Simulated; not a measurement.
# Sb2Cd3Br2Se4HgO2, r2SCAN: a self-consistent calculation at fixed positions

Program: an electronic-structure code (development build), plane waves with its own PAW datasets. The cell is a stack of two films. It was generated, and needn't be a real material.

## Input

Lengths are in Å, energies in eV and positions fractional. Keys for the starting density, mixing and convergence are left out.

```yaml
crystal:
  lattice:
    - [3.731036, -0.002406, 0.002397]
    - [-0.95565, 6.263591, -0.017]
    - [0.009382, -0.038267, 14.597689]
  atoms:
    - { symbol: Sb, position: [0.642604, 0.143035, 0.374195] }
    - { symbol: Sb, position: [0.931131, 0.948894, 0.67088] }
    - { symbol: Cd, position: [0.185821, 0.559525, 0.136445] }
    - { symbol: Cd, position: [0.218059, 0.569394, 0.510358] }
    - { symbol: Br, position: [0.619813, 0.283205, 0.054005] }
    - { symbol: Br, position: [0.86647, 0.836519, 0.181046] }
    - { symbol: Se, position: [0.642838, 0.282249, 0.549098] }
    - { symbol: Se, position: [0.841876, 0.850146, 0.486034] }
    - { symbol: Se, position: [0.098149, 0.37632, 0.319013] }
    - { symbol: Se, position: [0.297355, 0.72506, 0.70694] }
    - { symbol: Cd, position: [0.000452, 0.03113, 0.883216] }
    - { symbol: Hg, position: [0.7022, 0.578582, 0.945541] }
    - { symbol: O, position: [0.493487, 0.290812, 0.931017] }
    - { symbol: O, position: [0.518174, 0.885002, 0.816617] }
kpoints:
  mp_grid: { grid: [5, 3, 2], shift: [0.5, 0.0, 0.0] }
magnetization:
  spin_polarized: false
scf:
  occupations: { method: fermi_dirac }
  lower_state_search: "off"
hamiltonian:
  pseudopotentials: { kind: paw }
  xc: r2scan
basis:
  ecutwfc: 500
```

## Result

- Free energy: -80257.9856 eV per cell, -5732.7133 eV per atom (its zero depends on the PAW datasets)
- Energy extrapolated to zero smearing: -80257.8986 eV per cell
- Valence electrons: 200
- k-points at the start of the run: 16
- Spin: not polarised

Electrons near each atom are the smooth valence density's integral over a sphere (radii in Å: Sb 1.40, Cd 1.40, Br 1.40, Se 1.40, Hg 1.40, O 0.95). The spheres may overlap, only waves up to 11 Å⁻¹ are summed, and the values aren't ionic charges.

| Atom | Electrons |
|---|---|
| Sb 1 | 13.24 |
| Sb 2 | 13.32 |
| Cd 3 | 18.70 |
| Cd 4 | 18.83 |
| Br 5 | 6.50 |
| Br 6 | 6.20 |
| Se 7 | 15.09 |
| Se 8 | 15.21 |
| Se 9 | 15.32 |
| Se 10 | 15.49 |
| Cd 11 | 18.59 |
| Hg 12 | 18.96 |
| O 13 | 5.77 |
| O 14 | 5.60 |

Long-wave Fourier components of the smooth valence density, as its integral over the cell times exp(-iG·r), in electrons:

| h k l | d, Å | Re | Im |
|---|---|---|---|
| 0 0 1 | 14.598 | -15.4 | 12.4 |
| 0 0 2 | 7.299 | 29.4 | 9.43 |
| 0 1 0 | 6.263 | -13.0 | 12.4 |
| 0 1 -1 | 5.766 | 14.8 | -26.2 |
| 0 1 1 | 5.745 | -30.0 | 32.1 |
| 0 0 3 | 4.866 | -16.3 | 15.1 |
| 0 1 -2 | 4.765 | -44.1 | -27.3 |
| 0 1 2 | 4.741 | 2.68 | 12.4 |
| 0 1 -3 | 3.852 | -14.5 | -14.7 |
| 0 1 3 | 3.833 | 20.0 | -25.3 |
| 1 0 0 | 3.688 | 18.2 | 4.31 |
| 0 0 4 | 3.649 | -8.01 | 17.9 |
| 1 0 1 | 3.576 | -8.65 | -4.81 |
| 1 0 -1 | 3.575 | 4.00 | 7.80 |

This state isn't known to be the ground state.
